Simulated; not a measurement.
# Na7Cl8, r2SCAN: a self-consistent calculation at fixed positions

Program: an electronic-structure code (development build), plane waves with its own PAW datasets. The cell is a crystal's, with a point defect. It was generated, and needn't be a real material.

## Input

Lengths are in Å, energies in eV and positions fractional. Keys for the starting density, mixing and convergence are left out.

```yaml
crystal:
  lattice:
    - [0.0, 5.71759769, 5.71759769]
    - [5.71759769, 0.0, 5.71759769]
    - [5.71759769, 5.71759769, 0.0]
  atoms:
    - { symbol: Na, position: [0.0, 0.0, 0.5] }
    - { symbol: Na, position: [0.0, 0.5, 0.0] }
    - { symbol: Na, position: [0.0, 0.5, 0.5] }
    - { symbol: Na, position: [0.5, 0.0, 0.0] }
    - { symbol: Na, position: [0.5, 0.0, 0.5] }
    - { symbol: Na, position: [0.5, 0.5, 0.0] }
    - { symbol: Na, position: [0.5, 0.5, 0.5] }
    - { symbol: Cl, position: [0.25, 0.25, 0.25] }
    - { symbol: Cl, position: [0.249907795, 0.249907795, 0.750092205], spin: 0.1667 }
    - { symbol: Cl, position: [0.249907795, 0.750092205, 0.249907795], spin: 0.1667 }
    - { symbol: Cl, position: [0.249907795, 0.750092205, 0.750092205], spin: 0.1667 }
    - { symbol: Cl, position: [0.750092205, 0.249907795, 0.249907795], spin: 0.1667 }
    - { symbol: Cl, position: [0.750092205, 0.249907795, 0.750092205], spin: 0.1667 }
    - { symbol: Cl, position: [0.750092205, 0.750092205, 0.249907795], spin: 0.1667 }
    - { symbol: Cl, position: [0.75, 0.75, 0.75] }
kpoints:
  mp_grid: { grid: [3, 3, 3], shift: [0.0, 0.0, 0.0] }
magnetization:
  spin_polarized: true
scf:
  occupations: { method: fermi_dirac }
hamiltonian:
  pseudopotentials: { kind: paw }
  xc: r2scan
basis:
  ecutwfc: 500
```

## Result

- Free energy: -19116.5120 eV per cell, -1274.4341 eV per atom (its zero depends on the PAW datasets)
- Energy extrapolated to zero smearing: -19116.3514 eV per cell
- Valence electrons: 119
- k-points at the start of the run: 4
- Spin: collinear
- Total spin moment of the cell: about -0.1 μB

Electrons near each atom are the smooth valence density's integral over a sphere (radii in Å: Na 1.40, Cl 1.28). The spheres may overlap, only waves up to 11 Å⁻¹ are summed, and the values aren't ionic charges. The spin moments are the program's own, from other spheres that don't overlap.

| Atom | Electrons | Spin moment, μB |
|---|---|---|
| Na 1 | 8.21 | 0.00 |
| Na 2 | 8.21 | 0.00 |
| Na 3 | 8.21 | 0.00 |
| Na 4 | 8.21 | 0.00 |
| Na 5 | 8.21 | 0.00 |
| Na 6 | 8.21 | 0.00 |
| Na 7 | 8.22 | 0.00 |
| Cl 8 | 6.23 | 0.00 |
| Cl 9 | 6.18 | -0.01 |
| Cl 10 | 6.18 | -0.01 |
| Cl 11 | 6.18 | -0.01 |
| Cl 12 | 6.18 | -0.01 |
| Cl 13 | 6.18 | -0.01 |
| Cl 14 | 6.18 | -0.01 |
| Cl 15 | 6.23 | 0.00 |

Long-wave Fourier components of the smooth valence density, as its integral over the cell times exp(-iG·r), in electrons:

| h k l | d, Å | Re | Im |
|---|---|---|---|
| 0 0 1 | 6.602 | -8.10 | 0.00 |
| 0 1 0 | 6.602 | -8.10 | 0.00 |
| 1 0 0 | 6.602 | -8.10 | 0.00 |
| 1 1 1 | 6.602 | -8.10 | 0.00 |
| 0 1 1 | 5.718 | -7.90 | 0.00 |
| 1 0 1 | 5.718 | -7.90 | 0.00 |
| 1 1 0 | 5.718 | -7.90 | 0.00 |
| 1 2 1 | 4.043 | -7.26 | 0.00 |
| 2 1 1 | 4.043 | -7.26 | 0.00 |
| 0 1 -1 | 4.043 | -7.26 | 0.00 |
| 1 0 -1 | 4.043 | -7.26 | 0.00 |
| 1 1 2 | 4.043 | -7.26 | 0.00 |
| 1 -1 0 | 4.043 | -7.26 | 0.00 |
| 0 1 2 | 3.448 | -6.95 | 0.00 |

This state isn't known to be the ground state.
